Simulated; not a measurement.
# Ba2RuO6W, a composed functional: a self-consistent calculation at fixed positions

Program: an electronic-structure code (development build), plane waves with its own PAW datasets. The cell is a known structure type with other elements put in, at an estimated volume. It was generated, and needn't be a real material.

## Input

Lengths are in Å, energies in eV and positions fractional. Keys for the starting density, mixing and convergence are left out.

```yaml
crystal:
  lattice:
    - [0.0, 4.0991747, 4.0991747]
    - [4.0991747, 0.0, 4.0991747]
    - [4.0991747, 4.0991747, 0.0]
  atoms:
    - { symbol: Ba, position: [0.25, 0.25, 0.25] }
    - { symbol: Ba, position: [0.75, 0.75, 0.75] }
    - { symbol: Ru, position: [0.0, 0.0, 0.0] }
    - { symbol: O, position: [0.738, 0.262, 0.262] }
    - { symbol: O, position: [0.262, 0.738, 0.262] }
    - { symbol: O, position: [0.262, 0.738, 0.738] }
    - { symbol: O, position: [0.738, 0.262, 0.738] }
    - { symbol: O, position: [0.262, 0.262, 0.738] }
    - { symbol: O, position: [0.738, 0.738, 0.262] }
    - { symbol: W, position: [0.5, 0.5, 0.5] }
kpoints:
  mp_grid: { grid: [4, 4, 4], shift: [0.0, 0.0, 0.0] }
magnetization:
  spin_polarized: false
scf:
  occupations: { method: fermi_dirac }
  lower_state_search: "off"
hamiltonian:
  pseudopotentials: { kind: paw }
  xc:
    exchange: { pbe: { weight: 1.0, kappa: 1.026, mu: 0.1229 } }
    correlation: pbe
basis:
  ecutwfc: 420
```

## Result

- Free energy: -31123.2824 eV per cell, -3112.3282 eV per atom (its zero depends on the PAW datasets)
- Energy extrapolated to zero smearing: -31123.2753 eV per cell
- Valence electrons: 86
- k-points at the start of the run: 8
- Spin: not polarised

Electrons near each atom are the smooth valence density's integral over a sphere (radii in Å: Ba 1.40, Ru 1.40, O 0.95, W 1.40). The spheres may overlap, only waves up to 11 Å⁻¹ are summed, and the values aren't ionic charges.

| Atom | Electrons |
|---|---|
| Ba 1 | 7.39 |
| Ba 2 | 7.39 |
| Ru 3 | 15.09 |
| O 4 | 5.69 |
| O 5 | 5.69 |
| O 6 | 5.69 |
| O 7 | 5.69 |
| O 8 | 5.69 |
| O 9 | 5.69 |
| W 10 | 13.32 |

Long-wave Fourier components of the smooth valence density, as its integral over the cell times exp(-iG·r), in electrons:

| h k l | d, Å | Re | Im |
|---|---|---|---|
| 0 0 1 | 4.733 | 0.03 | 0.00 |
| 0 1 0 | 4.733 | 0.03 | 0.00 |
| 1 0 0 | 4.733 | 0.03 | 0.00 |
| 1 1 1 | 4.733 | 0.03 | 0.00 |
| 0 1 1 | 4.099 | 21.0 | 0.00 |
| 1 0 1 | 4.099 | 21.0 | 0.00 |
| 1 1 0 | 4.099 | 21.0 | 0.00 |
| 0 1 -1 | 2.899 | 14.0 | 0.00 |
| 1 0 -1 | 2.899 | 14.0 | 0.00 |
| 1 1 2 | 2.899 | 14.0 | 0.00 |
| 1 2 1 | 2.899 | 14.0 | 0.00 |
| 1 -1 0 | 2.899 | 14.0 | 0.00 |
| 2 1 1 | 2.899 | 14.0 | 0.00 |
| 0 1 2 | 2.472 | 2.84 | 0.00 |

This state isn't known to be the ground state.
